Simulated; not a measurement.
# La2O2Se, a composed functional: a self-consistent calculation at fixed positions

Program: an electronic-structure code (development build), plane waves with its own PAW datasets. The cell matches entry 2310832 of the Crystallography Open Database, at 1.038 times its volume per atom.

## Input

Lengths are in Å, energies in eV and positions fractional. Keys for the starting density, mixing and convergence are left out.

```yaml
crystal:
  lattice:
    - [2.060509, 3.568902, 0.0]
    - [-2.060509, 3.568902, 0.0]
    - [0.0, 0.0, 7.213299]
  atoms:
    - { symbol: La, position: [0.3333, 0.3334, 0.29] }
    - { symbol: La, position: [0.6667, 0.6666, 0.71] }
    - { symbol: O, position: [0.3333, 0.3334, 0.62] }
    - { symbol: O, position: [0.6667, 0.6666, 0.38] }
    - { symbol: Se, position: [0.0, 0.0, 0.0] }
kpoints:
  mp_grid: { grid: [3, 3, 2], shift: [0, 0, 0] }
magnetization:
  spin_polarized: false
scf:
  occupations: { method: fermi_dirac }
hamiltonian:
  pseudopotentials: { kind: paw }
  xc: { exchange: pbe, correlation: pbe, exx: { coeff: 0.213 } }
basis:
  ecutwfc: 420
```

## Result

The hybrid ran on the mesh above. Its free energy and density were then corrected to a 5×5×3 mesh, by adding the change that a PBE run showed between the two meshes.

- Free energy: -19121.8088 eV per cell, -3824.3618 eV per atom (its zero depends on the PAW datasets)
- Valence electrons: 50
- k-points at the start of the run: 8
- Spin: not polarised

Electrons near each atom are the smooth valence density's integral over a sphere (radii in Å: La 1.40, O 0.95, Se 1.40). The spheres may overlap, only waves up to 11 Å⁻¹ are summed, and the values aren't ionic charges.

| Atom | Electrons |
|---|---|
| La 1 | 8.18 |
| La 2 | 8.18 |
| O 3 | 5.70 |
| O 4 | 5.70 |
| Se 5 | 15.15 |

Long-wave Fourier components of the smooth valence density, as its integral over the cell times exp(-iG·r), in electrons:

| h k l | d, Å | Re | Im |
|---|---|---|---|
| 0 0 1 | 7.213 | 2.10 | 0.00 |
| 0 0 2 | 3.607 | 3.72 | 0.00 |
| 0 1 0 | 3.569 | 1.81 | 0.00 |
| 1 0 0 | 3.569 | 1.82 | 0.00 |
| 1 1 0 | 3.569 | 1.82 | 0.00 |
| 0 1 1 | 3.199 | 14.3 | 0.00 |
| 0 1 -1 | 3.199 | 17.8 | 0.00 |
| 1 0 1 | 3.199 | 14.3 | 0.00 |
| 1 0 -1 | 3.199 | 17.9 | 0.00 |
| 1 1 1 | 3.199 | 17.9 | 0.00 |
| 1 1 -1 | 3.199 | 14.3 | 0.00 |
| 0 1 2 | 2.537 | 7.40 | 0.00 |
| 0 1 -2 | 2.537 | 16.4 | 0.00 |
| 1 0 2 | 2.537 | 7.40 | 0.00 |

This state isn't known to be the ground state.
